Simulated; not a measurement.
# Cs2F6LuRb, r2SCAN: a self-consistent calculation at fixed positions

Program: an electronic-structure code (development build), plane waves with its own PAW datasets. The cell is a known structure type with other elements put in, then strained and with its atoms displaced. It was generated, and needn't be a real material.

## Input

Lengths are in Å, energies in eV and positions fractional. Keys for the starting density, mixing and convergence are left out.

```yaml
crystal:
  lattice:
    - [0.061056, 4.703209, 4.766088]
    - [4.678897, 0.015154, 4.81199]
    - [4.676765, 4.746979, 0.017287]
  atoms:
    - { symbol: Cs, position: [0.23118, 0.232407, 0.261346] }
    - { symbol: Cs, position: [0.737735, 0.755403, 0.736801] }
    - { symbol: F, position: [0.777034, 0.214004, 0.218392] }
    - { symbol: F, position: [0.232709, 0.774199, 0.210392] }
    - { symbol: F, position: [0.226675, 0.784473, 0.778083] }
    - { symbol: F, position: [0.773604, 0.22679, 0.778939] }
    - { symbol: F, position: [0.224024, 0.183933, 0.783119] }
    - { symbol: F, position: [0.779462, 0.803781, 0.199919] }
    - { symbol: Lu, position: [0.00698, 0.995427, 0.00252] }
    - { symbol: Rb, position: [0.491015, 0.501327, 0.493208] }
kpoints:
  mp_grid: { grid: [4, 4, 4], shift: [0.0, 0.0, 0.0] }
magnetization:
  spin_polarized: false
scf:
  occupations: { method: fermi_dirac }
  lower_state_search: "off"
hamiltonian:
  pseudopotentials: { kind: paw }
  xc: r2scan
basis:
  ecutwfc: 500
```

## Result

- Free energy: -34269.5066 eV per cell, -3426.9507 eV per atom (its zero depends on the PAW datasets)
- Energy extrapolated to zero smearing: -34269.5066 eV per cell
- Valence electrons: 94
- k-points at the start of the run: 36
- Spin: not polarised

Electrons near each atom are the smooth valence density's integral over a sphere (radii in Å: Cs 1.40, F 0.96, Lu 1.40, Rb 1.40). The spheres may overlap, only waves up to 11 Å⁻¹ are summed, and the values aren't ionic charges.

| Atom | Electrons |
|---|---|
| Cs 1 | 6.67 |
| Cs 2 | 6.67 |
| F 3 | 6.78 |
| F 4 | 6.77 |
| F 5 | 6.78 |
| F 6 | 6.74 |
| F 7 | 6.80 |
| F 8 | 6.78 |
| Lu 9 | 23.74 |
| Rb 10 | 7.52 |

Long-wave Fourier components of the smooth valence density, as its integral over the cell times exp(-iG·r), in electrons:

| h k l | d, Å | Re | Im |
|---|---|---|---|
| 1 1 1 | 5.480 | 24.3 | -0.91 |
| 0 1 0 | 5.455 | 25.5 | 0.90 |
| 0 0 1 | 5.453 | 22.7 | -0.30 |
| 1 0 0 | 5.385 | 21.1 | -1.34 |
| 1 1 0 | 4.780 | 31.3 | -2.20 |
| 1 0 1 | 4.717 | 29.9 | -1.37 |
| 0 1 1 | 4.647 | 30.0 | 1.39 |
| 0 1 -1 | 3.368 | 21.7 | 1.28 |
| 1 2 1 | 3.354 | 22.3 | 0.55 |
| 2 1 1 | 3.347 | 20.1 | 0.35 |
| 1 1 2 | 3.332 | 20.3 | 1.78 |
| 1 0 -1 | 3.310 | 20.0 | 0.52 |
| 1 -1 0 | 3.290 | 19.2 | -0.79 |
| 1 2 0 | 2.884 | 8.18 | -0.72 |

This state isn't known to be the ground state.
